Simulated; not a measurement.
# Sn2Ni2Cu3O, r2SCAN: a self-consistent calculation at fixed positions

Program: an electronic-structure code (development build), plane waves with its own PAW datasets. The cell is a crystal's, with a point defect. It was generated, and needn't be a real material.

## Input

Lengths are in Å, energies in eV and positions fractional. Keys for the starting density, mixing and convergence are left out.

```yaml
crystal:
  lattice:
    - [-2.960274, -0.042919, 2.975696]
    - [2.969338, -0.005676, 2.98476]
    - [0.037243, 6.02786, -0.048594]
  atoms:
    - { symbol: Sn, position: [0.998155, 0.999686, 0.0157] }
    - { symbol: Sn, position: [0.512309, 0.544187, 0.483282] }
    - { symbol: Ni, position: [0.935265, 0.976572, 0.515143] }
    - { symbol: Ni, position: [0.399025, 0.528933, 0.057636] }
    - { symbol: Cu, position: [0.005614, 0.535617, 0.250496] }
    - { symbol: Cu, position: [0.510567, 0.976298, 0.754032] }
    - { symbol: Cu, position: [0.03617, 0.508972, 0.800862] }
    - { symbol: O, position: [0.420874, 0.959902, 0.243208] }
kpoints:
  mp_grid: { grid: [4, 4, 3], shift: [0.5, 0.5, 0.5] }
magnetization:
  spin_polarized: false
scf:
  occupations: { method: fermi_dirac }
  lower_state_search: "off"
hamiltonian:
  pseudopotentials: { kind: paw }
  xc: r2scan
total_charge: -2
basis:
  ecutwfc: 500
```

## Result

- Free energy: -44192.5673 eV per cell, -5524.0709 eV per atom (its zero depends on the PAW datasets)
- Energy extrapolated to zero smearing: -44192.5089 eV per cell
- Valence electrons: 129
- k-points at the start of the run: 24
- Spin: not polarised

Electrons near each atom are the smooth valence density's integral over a sphere (radii in Å: Sn 1.40, Ni 1.38, Cu 1.40, O 0.95). The spheres may overlap, only waves up to 11 Å⁻¹ are summed, and the values aren't ionic charges.

| Atom | Electrons |
|---|---|
| Sn 1 | 12.82 |
| Sn 2 | 12.69 |
| Ni 3 | 17.82 |
| Ni 4 | 18.39 |
| Cu 5 | 19.50 |
| Cu 6 | 19.02 |
| Cu 7 | 19.14 |
| O 8 | 5.70 |

Long-wave Fourier components of the smooth valence density, as its integral over the cell times exp(-iG·r), in electrons:

| h k l | d, Å | Re | Im |
|---|---|---|---|
| 0 0 1 | 6.027 | 5.16 | 4.43 |
| 0 1 0 | 4.210 | -10.7 | 16.2 |
| 1 0 0 | 4.197 | 13.3 | -7.78 |
| 1 0 -1 | 3.477 | 2.09 | -8.75 |
| 0 1 -1 | 3.456 | -16.7 | -19.3 |
| 0 1 1 | 3.447 | -11.7 | 15.8 |
| 1 0 1 | 3.412 | -6.11 | -22.4 |
| 0 0 2 | 3.014 | -5.69 | -2.41 |
| 1 1 0 | 2.980 | -6.32 | 14.2 |
| 1 -1 0 | 2.965 | -8.65 | 17.0 |
| 1 1 -1 | 2.689 | -3.51 | 16.7 |
| 1 -1 -1 | 2.674 | -3.11 | 17.1 |
| 1 1 1 | 2.654 | -4.84 | -12.1 |
| 1 -1 1 | 2.647 | -14.4 | -7.18 |

This state isn't known to be the ground state.
